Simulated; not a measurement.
# Br3, PBEsol: a self-consistent calculation at fixed positions

Program: an electronic-structure code (development build), plane waves with its own PAW datasets. The system is an isolated atom, molecule or cluster in a periodic box.

## Input

Lengths are in Å, energies in eV and positions fractional. Keys for the starting density, mixing and convergence are left out.

```yaml
crystal:
  lattice:
    - [14.017549, 0.0, 0.0]
    - [0.0, 14.017549, 0.0]
    - [0.0, 0.0, 14.017549]
  atoms:
    - { symbol: Br, position: [0.5, 0.5, 0.5] }
    - { symbol: Br, position: [0.630227263, 0.5, 0.590342627] }
    - { symbol: Br, position: [0.369772737, 0.5, 0.590342627] }
kpoints:
  mp_grid: { grid: [1, 1, 1], shift: [0.0, 0.0, 0.0] }
magnetization:
  spin_polarized: false
scf:
  occupations: { method: fermi_dirac }
  lower_state_search: "off"
hamiltonian:
  pseudopotentials: { kind: paw }
  xc: pbesol
basis:
  ecutwfc: 420
```

## Result

- Free energy: -8207.1999 eV per cell, -2735.7333 eV per atom (its zero depends on the PAW datasets)
- Energy extrapolated to zero smearing: -8207.1303 eV per cell
- Valence electrons: 21
- k-points at the start of the run: 1
- Spin: not polarised

Electrons near each atom are the smooth valence density's integral over a sphere (radii in Å: Br 1.40). The spheres may overlap, only waves up to 11 Å⁻¹ are summed, and the values aren't ionic charges.

| Atom | Electrons |
|---|---|
| Br 1 | 6.29 |
| Br 2 | 6.13 |
| Br 3 | 6.13 |

Long-wave Fourier components of the smooth valence density, as its integral over the cell times exp(-iG·r), in electrons:

| h k l | d, Å | Re | Im |
|---|---|---|---|
| 0 0 1 | 14.018 | -18.0 | 7.28 |
| 0 1 0 | 14.018 | -20.1 | 0.00 |
| 1 0 0 | 14.018 | -15.8 | 0.00 |
| 0 1 1 | 9.912 | 17.2 | -6.96 |
| 0 1 -1 | 9.912 | 17.2 | 6.96 |
| 1 0 1 | 9.912 | 13.8 | -4.79 |
| 1 0 -1 | 9.912 | 13.8 | 4.79 |
| 1 1 0 | 9.912 | 15.2 | 0.00 |
| 1 -1 0 | 9.912 | 15.2 | 0.00 |
| 1 1 1 | 8.093 | -13.2 | 4.59 |
| 1 1 -1 | 8.093 | -13.2 | -4.59 |
| 1 -1 1 | 8.093 | -13.2 | 4.59 |
| 1 -1 -1 | 8.093 | -13.2 | -4.59 |
| 0 0 2 | 7.009 | 10.9 | -10.8 |

This state isn't known to be the ground state.
